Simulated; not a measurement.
# Sb2Au2Na4, RPBE: a self-consistent calculation at fixed positions

Program: an electronic-structure code (development build), plane waves with its own PAW datasets. The cell is strained, with displaced atoms. It was generated, and needn't be a real material.

## Input

Lengths are in Å, energies in eV and positions fractional. Keys for the starting density, mixing and convergence are left out.

```yaml
crystal:
  lattice:
    - [4.747385, 3.923989, -0.085127]
    - [4.621304, -3.769281, -0.031824]
    - [0.073619, 0.041172, -5.823426]
  atoms:
    - { symbol: Sb, position: [0.191385, 0.787963, 0.753634] }
    - { symbol: Sb, position: [0.790378, 0.216697, 0.238931] }
    - { symbol: Au, position: [0.500614, 0.494025, 0.007075] }
    - { symbol: Au, position: [0.504281, 0.500759, 0.494097] }
    - { symbol: Na, position: [0.662544, 0.984259, 0.753656] }
    - { symbol: Na, position: [0.340785, 0.021915, 0.246817] }
    - { symbol: Na, position: [0.980585, 0.659809, 0.243216] }
    - { symbol: Na, position: [0.007717, 0.338118, 0.755121] }
kpoints:
  mp_grid: { grid: [3, 3, 3], shift: [0.0, 0.0, 0.0] }
magnetization:
  spin_polarized: false
scf:
  occupations: { method: tetrahedron }
  lower_state_search: "off"
hamiltonian:
  pseudopotentials: { kind: paw }
  xc: rpbe
basis:
  ecutwfc: 420
```

## Result

- Free energy: -45273.2878 eV per cell, -5659.1610 eV per atom (its zero depends on the PAW datasets)
- Valence electrons: 104
- k-points at the start of the run: 14
- Spin: not polarised

Electrons near each atom are the smooth valence density's integral over a sphere (radii in Å: Sb 1.40, Au 1.40, Na 1.40). The spheres may overlap, only waves up to 11 Å⁻¹ are summed, and the values aren't ionic charges.

| Atom | Electrons |
|---|---|
| Sb 1 | 13.17 |
| Sb 2 | 13.26 |
| Au 3 | 17.88 |
| Au 4 | 17.87 |
| Na 5 | 8.22 |
| Na 6 | 8.21 |
| Na 7 | 8.24 |
| Na 8 | 8.25 |

Long-wave Fourier components of the smooth valence density, as the integral over the cell of the density times exp(-iG·r), in electrons:

| h k l | d, Å | Re | Im |
|---|---|---|---|
| 1 0 0 | 6.040 | -18.0 | 1.64 |
| 0 1 0 | 5.849 | -20.1 | -0.98 |
| 0 0 1 | 5.822 | 2.13 | -1.30 |
| 1 1 0 | 4.681 | 35.6 | 0.92 |
| 1 0 1 | 4.248 | 10.8 | 2.86 |
| 0 1 1 | 4.137 | -10.7 | 0.55 |
| 1 0 -1 | 4.137 | -9.21 | -2.38 |
| 0 1 -1 | 4.115 | 11.1 | -2.69 |
| 1 -1 0 | 3.845 | -3.18 | -2.49 |
| 1 1 1 | 3.693 | -1.08 | 0.61 |
| 1 1 -1 | 3.605 | 1.90 | 1.28 |
| 1 -1 1 | 3.228 | -15.9 | -0.94 |
| 1 -1 -1 | 3.189 | 13.6 | 0.68 |
| 2 0 0 | 3.020 | 16.5 | -1.31 |

This state isn't known to be the ground state.
